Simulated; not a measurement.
# BeCr2V2O8, BLYP +U: a self-consistent calculation at fixed positions

Program: an electronic-structure code (development build), plane waves with its own PAW datasets. The cell is a known structure type with other elements put in, at an estimated volume. It was generated, and needn't be a real material.

## Input

Lengths are in Å, energies in eV and positions fractional. Keys for the starting density, mixing and convergence are left out.

```yaml
crystal:
  lattice:
    - [2.38230175, 4.1262649, 0.0]
    - [-2.38230175, 4.1262649, 0.0]
    - [0.0, -2.75084394, 7.04010262]
  atoms:
    - { symbol: Be, position: [0.0, 0.0, 0.0] }
    - { symbol: Cr, position: [0.42458, 0.42458, 0.27374] }
    - { symbol: Cr, position: [0.57542, 0.57542, 0.72626] }
    - { symbol: V, position: [0.16972, 0.16972, 0.50916] }
    - { symbol: V, position: [0.83028, 0.83028, 0.49084] }
    - { symbol: O, position: [0.3507, 0.3507, 0.0521] }
    - { symbol: O, position: [0.6493, 0.6493, 0.9479] }
    - { symbol: O, position: [0.8775, 0.5655, 0.6585] }
    - { symbol: O, position: [0.2155, 0.8775, 0.6585] }
    - { symbol: O, position: [0.5655, 0.2155, 0.6585] }
    - { symbol: O, position: [0.1225, 0.4345, 0.3415] }
    - { symbol: O, position: [0.7845, 0.1225, 0.3415] }
    - { symbol: O, position: [0.4345, 0.7845, 0.3415] }
kpoints:
  mp_grid: { grid: [5, 5, 3], shift: [0.0, 0.0, 0.5] }
magnetization:
  spin_polarized: false
scf:
  occupations: { method: fermi_dirac }
  lower_state_search: "off"
hamiltonian:
  pseudopotentials: { kind: paw }
  xc: blyp
  hubbard:
    projectors: all-electron-ortho-atomic
    sites:
      - { species: Cr, l: d, u_eff: 3.37 }
      - { species: V, l: d, u_eff: 3.94 }
basis:
  ecutwfc: 420
```

## Result

- Free energy: -17237.1970 eV per cell, -1325.9382 eV per atom (its zero depends on the PAW datasets)
- Energy extrapolated to zero smearing: -17237.0638 eV per cell
- Valence electrons: 104
- k-points at the start of the run: 38
- Spin: not polarised

Electrons near each atom are the smooth valence density's integral over a sphere (radii in Å: Be 1.31, Cr 1.40, V 1.40, O 0.95). The spheres may overlap, only waves up to 11 Å⁻¹ are summed, and the values aren't ionic charges.

| Atom | Electrons |
|---|---|
| Be 1 | 0.94 |
| Cr 2 | 17.34 |
| Cr 3 | 17.34 |
| V 4 | 13.41 |
| V 5 | 13.41 |
| O 6 | 5.74 |
| O 7 | 5.74 |
| O 8 | 5.93 |
| O 9 | 5.93 |
| O 10 | 5.93 |
| O 11 | 5.93 |
| O 12 | 5.93 |
| O 13 | 5.93 |

Eigenvalues of the Hubbard occupation matrices (for one spin):

- Cr 2 3d: 0.39 0.39 0.41 0.53 0.53
- Cr 3 3d: 0.39 0.39 0.41 0.53 0.53
- V 4 3d: 0.21 0.23 0.23 0.55 0.55
- V 5 3d: 0.21 0.23 0.23 0.55 0.55

Long-wave Fourier components of the smooth valence density, as its integral over the cell times exp(-iG·r), in electrons:

| h k l | d, Å | Re | Im |
|---|---|---|---|
| 0 0 1 | 7.040 | -33.4 | 0.00 |
| 1 0 0 | 4.050 | -14.9 | 0.00 |
| 0 1 0 | 4.050 | -14.9 | 0.00 |
| 1 1 -1 | 4.050 | -14.9 | 0.00 |
| 1 0 -1 | 3.843 | 0.65 | 0.00 |
| 0 1 -1 | 3.843 | 0.65 | 0.00 |
| 1 1 0 | 3.843 | 0.65 | 0.00 |
| 0 0 2 | 3.520 | -4.76 | 0.00 |
| 1 0 1 | 3.251 | -22.0 | 0.00 |
| 0 1 1 | 3.251 | -22.0 | 0.00 |
| 1 1 -2 | 3.251 | -22.0 | 0.00 |
| 0 1 -2 | 2.952 | 22.1 | 0.00 |
| 1 0 -2 | 2.952 | 22.1 | 0.00 |
| 1 1 1 | 2.952 | 22.1 | 0.00 |

A later search on this cell and these settings reached a lower state, so the state above isn't the ground state.
